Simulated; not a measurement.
# Dy2Cl2O4H4, PBE: a self-consistent calculation at fixed positions

Program: an electronic-structure code (development build), plane waves with its own PAW datasets. The cell is strained, with displaced atoms. It was generated, and needn't be a real material.

## Input

Lengths are in Å, energies in eV and positions fractional. Keys for the starting density, mixing and convergence are left out.

```yaml
crystal:
  lattice:
    - [6.108546, -0.018505, 0.043001]
    - [-0.010892, 3.684501, 0.003818]
    - [-1.975763, 0.012706, 6.221098]
  atoms:
    - { symbol: Dy, position: [0.305887, 0.232979, 0.119507] }
    - { symbol: Dy, position: [0.705022, 0.737576, 0.896342] }
    - { symbol: Cl, position: [0.235454, 0.725263, 0.45446] }
    - { symbol: Cl, position: [0.763235, 0.284837, 0.576445] }
    - { symbol: O, position: [0.103566, 0.761872, 0.916191] }
    - { symbol: O, position: [0.908675, 0.232781, 0.083837] }
    - { symbol: H, position: [0.127572, 0.743492, 0.780004] }
    - { symbol: H, position: [0.87757, 0.239606, 0.22264] }
    - { symbol: O, position: [0.533038, 0.774911, 0.163595] }
    - { symbol: O, position: [0.453011, 0.252299, 0.844623] }
    - { symbol: H, position: [0.643471, 0.736531, 0.29147] }
    - { symbol: H, position: [0.333385, 0.243225, 0.690359] }
kpoints:
  mp_grid: { grid: [3, 5, 3], shift: [0.0, 0.0, 0.0] }
magnetization:
  spin_polarized: false
scf:
  occupations: { method: fermi_dirac }
  lower_state_search: "off"
hamiltonian:
  pseudopotentials: { kind: paw }
  xc: pbe
basis:
  ecutwfc: 420
```

## Result

- Free energy: -25707.6811 eV per cell, -2142.3068 eV per atom (its zero depends on the PAW datasets)
- Energy extrapolated to zero smearing: -25706.9209 eV per cell
- Valence electrons: 82
- k-points at the start of the run: 23
- Spin: not polarised

Electrons near each atom are the smooth valence density's integral over a sphere (radii in Å: Dy 1.40, Cl 1.28, O 0.95, H 0.66). The spheres may overlap, only waves up to 11 Å⁻¹ are summed, and the values aren't ionic charges.

| Atom | Electrons |
|---|---|
| Dy 1 | 17.94 |
| Dy 2 | 17.87 |
| Cl 3 | 6.23 |
| Cl 4 | 6.24 |
| O 5 | 5.89 |
| O 6 | 5.86 |
| H 7 | 1.12 |
| H 8 | 1.03 |
| O 9 | 5.98 |
| O 10 | 5.82 |
| H 11 | 1.20 |
| H 12 | 0.84 |

Long-wave Fourier components of the smooth valence density, as its integral over the cell times exp(-iG·r), in electrons:

| h k l | d, Å | Re | Im |
|---|---|---|---|
| 0 0 1 | 6.235 | 31.2 | -0.39 |
| 1 0 0 | 5.835 | -11.0 | -0.57 |
| 1 0 -1 | 5.075 | 10.4 | -0.25 |
| 1 0 1 | 3.743 | -19.5 | 2.12 |
| 0 1 0 | 3.684 | 0.35 | 0.08 |
| 0 1 1 | 3.175 | -8.26 | -2.15 |
| 0 1 -1 | 3.169 | 13.5 | 2.96 |
| 1 0 -2 | 3.167 | 19.1 | 0.70 |
| 1 -1 0 | 3.123 | 14.0 | -2.80 |
| 0 0 2 | 3.117 | 8.59 | -1.34 |
| 1 1 0 | 3.108 | -14.4 | -1.73 |
| 2 0 -1 | 3.006 | -12.0 | 2.36 |
| 1 -1 -1 | 2.990 | 13.5 | -1.45 |
| 1 1 -1 | 2.973 | -14.1 | -3.16 |

This state isn't known to be the ground state.
